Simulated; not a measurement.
# Er2Sr2Cu2Se6, PBE: a self-consistent calculation at fixed positions

Program: an electronic-structure code (development build), plane waves with its own PAW datasets. The cell is a known structure type with other elements put in, then strained and with its atoms displaced. It was generated, and needn't be a real material.

## Input

Lengths are in Å, energies in eV and positions fractional. Keys for the starting density, mixing and convergence are left out.

```yaml
crystal:
  lattice:
    - [4.190909, 0.020834, -0.019396]
    - [2.061065, -6.729198, 0.21319]
    - [0.049875, 0.347227, -10.525556]
  atoms:
    - { symbol: Er, position: [0.025338, 0.997704, 0.991975] }
    - { symbol: Er, position: [0.013191, 0.991856, 0.476782] }
    - { symbol: Sr, position: [0.740227, 0.516864, 0.754612] }
    - { symbol: Sr, position: [0.283357, 0.450169, 0.279081] }
    - { symbol: Cu, position: [0.490609, 0.027737, 0.737984] }
    - { symbol: Cu, position: [0.484488, 0.968352, 0.271647] }
    - { symbol: Se, position: [0.444306, 0.293209, 0.937069] }
    - { symbol: Se, position: [0.600396, 0.733956, 0.434345] }
    - { symbol: Se, position: [0.696589, 0.724452, 0.064425] }
    - { symbol: Se, position: [0.388644, 0.288604, 0.574387] }
    - { symbol: Se, position: [0.088244, 0.852246, 0.749369] }
    - { symbol: Se, position: [0.875421, 0.172457, 0.255276] }
kpoints:
  mp_grid: { grid: [5, 3, 2], shift: [0.5, 0.5, 0.0] }
magnetization:
  spin_polarized: false
scf:
  occupations: { method: fermi_dirac, width: 0.1244 }
  lower_state_search: "off"
hamiltonian:
  pseudopotentials: { kind: paw }
  xc: pbe
basis:
  ecutwfc: 420
```

## Result

- Free energy: -77341.6977 eV per cell, -6445.1415 eV per atom (its zero depends on the PAW datasets)
- Energy extrapolated to zero smearing: -77340.8881 eV per cell
- Valence electrons: 198
- k-points at the start of the run: 16
- Spin: not polarised

Electrons near each atom are the smooth valence density's integral over a sphere (radii in Å: Er 1.40, Sr 1.40, Cu 1.40, Se 1.40). The spheres may overlap, only waves up to 11 Å⁻¹ are summed, and the values aren't ionic charges.

| Atom | Electrons |
|---|---|
| Er 1 | 19.96 |
| Er 2 | 20.05 |
| Sr 3 | 8.02 |
| Sr 4 | 8.07 |
| Cu 5 | 18.51 |
| Cu 6 | 18.56 |
| Se 7 | 15.01 |
| Se 8 | 15.19 |
| Se 9 | 15.00 |
| Se 10 | 15.08 |
| Se 11 | 15.23 |
| Se 12 | 15.29 |

Long-wave Fourier components of the smooth valence density, as the integral over the cell of the density times exp(-iG·r), in electrons:

| h k l | d, Å | Re | Im |
|---|---|---|---|
| 0 0 1 | 10.508 | -5.14 | -1.08 |
| 0 1 0 | 6.728 | 63.1 | -0.46 |
| 0 1 -1 | 5.844 | -6.11 | 1.33 |
| 0 1 1 | 5.504 | -1.55 | -2.17 |
| 0 0 2 | 5.254 | -1.81 | 12.0 |
| 0 1 -2 | 4.280 | -4.66 | -2.69 |
| 0 1 2 | 4.015 | -8.03 | 11.2 |
| 1 0 0 | 4.012 | -16.8 | 2.80 |
| 1 1 0 | 3.990 | 0.97 | 2.13 |
| 1 0 1 | 3.784 | 22.5 | 5.04 |
| 1 1 -1 | 3.744 | 22.2 | 1.63 |
| 1 1 1 | 3.717 | -17.0 | 5.18 |
| 1 0 -1 | 3.713 | -9.73 | 9.51 |
| 0 0 3 | 3.503 | 17.4 | -5.70 |

This state isn't known to be the ground state. Spin polarisation was switched off, and a magnetic state may lie much lower.
